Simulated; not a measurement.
# K2S4Cr2, PBE: a self-consistent calculation at fixed positions

Program: an electronic-structure code (development build), plane waves with its own PAW datasets. The cell is a known structure type with other elements put in, at an estimated volume. It was generated, and needn't be a real material.

## Input

Lengths are in Å, energies in eV and positions fractional. Keys for the starting density, mixing and convergence are left out.

```yaml
crystal:
  lattice:
    - [1.76331602, 1.01805293, 8.2031838]
    - [-1.76331501, 3.05415878, 0.0]
    - [5.28994605, -1.01805293, -8.2031838]
  atoms:
    - { symbol: K, position: [0.0, 0.5, 0.5] }
    - { symbol: K, position: [0.5, 0.5, 0.0] }
    - { symbol: S, position: [0.028, 0.736, 0.236] }
    - { symbol: S, position: [0.528, 0.736, 0.736] }
    - { symbol: S, position: [0.472, 0.264, 0.264] }
    - { symbol: S, position: [0.972, 0.264, 0.764] }
    - { symbol: Cr, position: [0.0, 0.0, 0.0] }
    - { symbol: Cr, position: [0.5, 0.0, 0.5] }
kpoints:
  mp_grid: { grid: [4, 6, 3], shift: [0.0, 0.0, 0.0] }
magnetization:
  spin_polarized: false
scf:
  occupations: { method: methfessel_paxton, width: 0.024 }
hamiltonian:
  pseudopotentials: { kind: paw }
  xc: pbe
basis:
  ecutwfc: 420
```

## Result

- Free energy: -13441.1803 eV per cell, -1680.1475 eV per atom (its zero depends on the PAW datasets)
- Energy extrapolated to zero smearing: -13441.1801 eV per cell
- Valence electrons: 70
- k-points at the start of the run: 28
- Spin: not polarised

Electrons near each atom are the smooth valence density's integral over a sphere (radii in Å: K 1.40, S 1.32, Cr 1.40). The spheres may overlap, only waves up to 11 Å⁻¹ are summed, and the values aren't ionic charges.

| Atom | Electrons |
|---|---|
| K 1 | 7.88 |
| K 2 | 7.88 |
| S 3 | 5.20 |
| S 4 | 5.20 |
| S 5 | 5.20 |
| S 6 | 5.20 |
| Cr 7 | 12.80 |
| Cr 8 | 12.80 |

Long-wave Fourier components of the smooth valence density, as its integral over the cell times exp(-iG·r), in electrons:

| h k l | d, Å | Re | Im |
|---|---|---|---|
| 1 0 -1 | 8.203 | 15.8 | 0.00 |
| 2 0 -2 | 4.102 | 20.6 | 0.00 |
| 0 1 -2 | 3.031 | 7.55 | 0.00 |
| 0 1 0 | 3.031 | 7.55 | 0.00 |
| 1 0 1 | 3.031 | 7.54 | 0.00 |
| 1 -1 1 | 2.964 | 18.3 | 0.00 |
| 1 1 -1 | 2.964 | 18.3 | 0.00 |
| 0 0 2 | 2.964 | 18.3 | 0.00 |
| 1 -1 -1 | 2.736 | 34.8 | 0.00 |
| 1 1 -3 | 2.736 | 34.8 | 0.00 |
| 2 0 0 | 2.736 | 34.8 | 0.00 |
| 3 0 -3 | 2.734 | 2.12 | 0.00 |
| 2 1 -2 | 2.595 | 4.81 | 0.00 |
| 2 -1 0 | 2.595 | 4.81 | 0.00 |

This state isn't known to be the ground state.
